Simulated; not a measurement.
# GeBaAg2Se4, PBE: a self-consistent calculation at fixed positions

Program: an electronic-structure code (development build), plane waves with its own PAW datasets. The cell is disordered. It was generated, and needn't be a real material.

## Input

Lengths are in Å, energies in eV and positions fractional. Keys for the starting density, mixing and convergence are left out.

```yaml
crystal:
  lattice:
    - [6.930021, 0.053441, 0.255649]
    - [-0.369993, 6.293281, 0.395631]
    - [0.37481, -0.046691, 5.311934]
  atoms:
    - { symbol: Ge, position: [0.562621, 0.804307, 0.600507] }
    - { symbol: Ba, position: [0.337513, 0.341478, 0.459848] }
    - { symbol: Ag, position: [0.01564, 0.25565, 0.015539] }
    - { symbol: Ag, position: [0.603472, 0.170616, 0.921092] }
    - { symbol: Se, position: [0.829173, 0.800779, 0.954842] }
    - { symbol: Se, position: [0.158386, 0.827027, 0.59474] }
    - { symbol: Se, position: [0.827327, 0.470477, 0.46661] }
    - { symbol: Se, position: [0.187957, 0.729248, 0.094302] }
kpoints:
  mp_grid: { grid: [3, 3, 4], shift: [0.5, 0.0, 0.5] }
magnetization:
  spin_polarized: false
scf:
  occupations: { method: fermi_dirac, width: 0.0391 }
  lower_state_search: "off"
hamiltonian:
  pseudopotentials: { kind: paw }
  xc: pbe
basis:
  ecutwfc: 420
```

## Result

- Free energy: -47301.4899 eV per cell, -5912.6862 eV per atom (its zero depends on the PAW datasets)
- Energy extrapolated to zero smearing: -47301.4769 eV per cell
- Valence electrons: 126
- k-points at the start of the run: 18
- Spin: not polarised

Electrons near each atom are the smooth valence density's integral over a sphere (radii in Å: Ge 1.40, Ba 1.40, Ag 1.40, Se 1.40). The spheres may overlap, only waves up to 11 Å⁻¹ are summed, and the values aren't ionic charges.

| Atom | Electrons |
|---|---|
| Ge 1 | 12.46 |
| Ba 2 | 7.33 |
| Ag 3 | 17.85 |
| Ag 4 | 17.88 |
| Se 5 | 14.75 |
| Se 6 | 14.81 |
| Se 7 | 14.75 |
| Se 8 | 14.77 |

Long-wave Fourier components of the smooth valence density, as the integral over the cell of the density times exp(-iG·r), in electrons:

| h k l | d, Å | Re | Im |
|---|---|---|---|
| 1 0 0 | 6.885 | 15.1 | 7.21 |
| 0 1 0 | 6.300 | 2.86 | 11.6 |
| 0 0 1 | 5.287 | 14.4 | 12.7 |
| 1 -1 0 | 4.779 | -21.6 | -6.96 |
| 1 1 0 | 4.527 | 1.74 | 1.35 |
| 1 0 1 | 4.435 | 4.26 | -4.57 |
| 0 1 1 | 4.164 | 10.0 | -1.21 |
| 1 0 -1 | 3.987 | 22.7 | 16.8 |
| 0 1 -1 | 3.944 | 20.6 | -29.7 |
| 1 1 1 | 3.646 | -2.74 | 21.3 |
| 1 -1 1 | 3.607 | -0.48 | 14.8 |
| 1 -1 -1 | 3.486 | -1.97 | 12.5 |
| 2 0 0 | 3.442 | -3.79 | -18.8 |
| 1 1 -1 | 3.263 | 5.89 | 26.6 |

This state isn't known to be the ground state.
